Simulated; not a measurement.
# La, PBE: a self-consistent calculation at fixed positions

Program: an electronic-structure code (development build), plane waves with its own PAW datasets. The cell is a known structure type with other elements put in, then strained and with its atoms displaced. It was generated, and needn't be a real material.

## Input

Lengths are in Å, energies in eV and positions fractional. Keys for the starting density, mixing and convergence are left out.

```yaml
crystal:
  lattice:
    - [0.011082, 2.530875, 2.500997]
    - [2.451167, 0.050801, 2.461279]
    - [2.419294, 2.459283, 0.082674]
  atoms:
    - { symbol: La, position: [0.996179, 0.052932, 0.003995] }
kpoints:
  mp_grid: { grid: [6, 6, 6], shift: [0.0, 0.0, 0.5] }
magnetization:
  spin_polarized: false
scf:
  occupations: { method: fermi_dirac }
  lower_state_search: "off"
hamiltonian:
  pseudopotentials: { kind: paw }
  xc: pbe
basis:
  ecutwfc: 420
```

## Result

- Free energy: -6249.9541 eV per cell, -6249.9541 eV per atom (its zero depends on the PAW datasets)
- Energy extrapolated to zero smearing: -6249.9265 eV per cell
- Valence electrons: 11
- k-points at the start of the run: 108
- Spin: not polarised

Electrons near each atom are the smooth valence density's integral over a sphere (radii in Å: La 1.40). The spheres may overlap, only waves up to 11 Å⁻¹ are summed, and the values aren't ionic charges.

| Atom | Electrons |
|---|---|
| La 1 | 8.46 |

Long-wave Fourier components of the smooth valence density, as its integral over the cell times exp(-iG·r), in electrons:

| h k l | d, Å | Re | Im |
|---|---|---|---|
| 1 1 1 | 2.880 | 3.47 | -1.20 |
| 1 0 0 | 2.862 | 3.63 | 0.09 |
| 0 1 0 | 2.802 | 3.29 | -1.14 |
| 0 0 1 | 2.753 | 3.37 | -0.08 |
| 1 0 1 | 2.467 | 2.65 | 0.00 |
| 1 1 0 | 2.437 | 2.45 | -0.78 |
| 0 1 1 | 2.429 | 2.40 | -0.90 |
| 2 1 1 | 1.779 | 0.77 | -0.25 |
| 1 -1 0 | 1.739 | 0.66 | 0.24 |
| 1 2 1 | 1.736 | 0.55 | -0.43 |
| 1 1 2 | 1.723 | 0.61 | -0.23 |
| 1 0 -1 | 1.705 | 0.59 | 0.03 |
| 0 1 -1 | 1.692 | 0.53 | -0.17 |
| 2 0 1 | 1.506 | 0.10 | 0.00 |

This state isn't known to be the ground state.
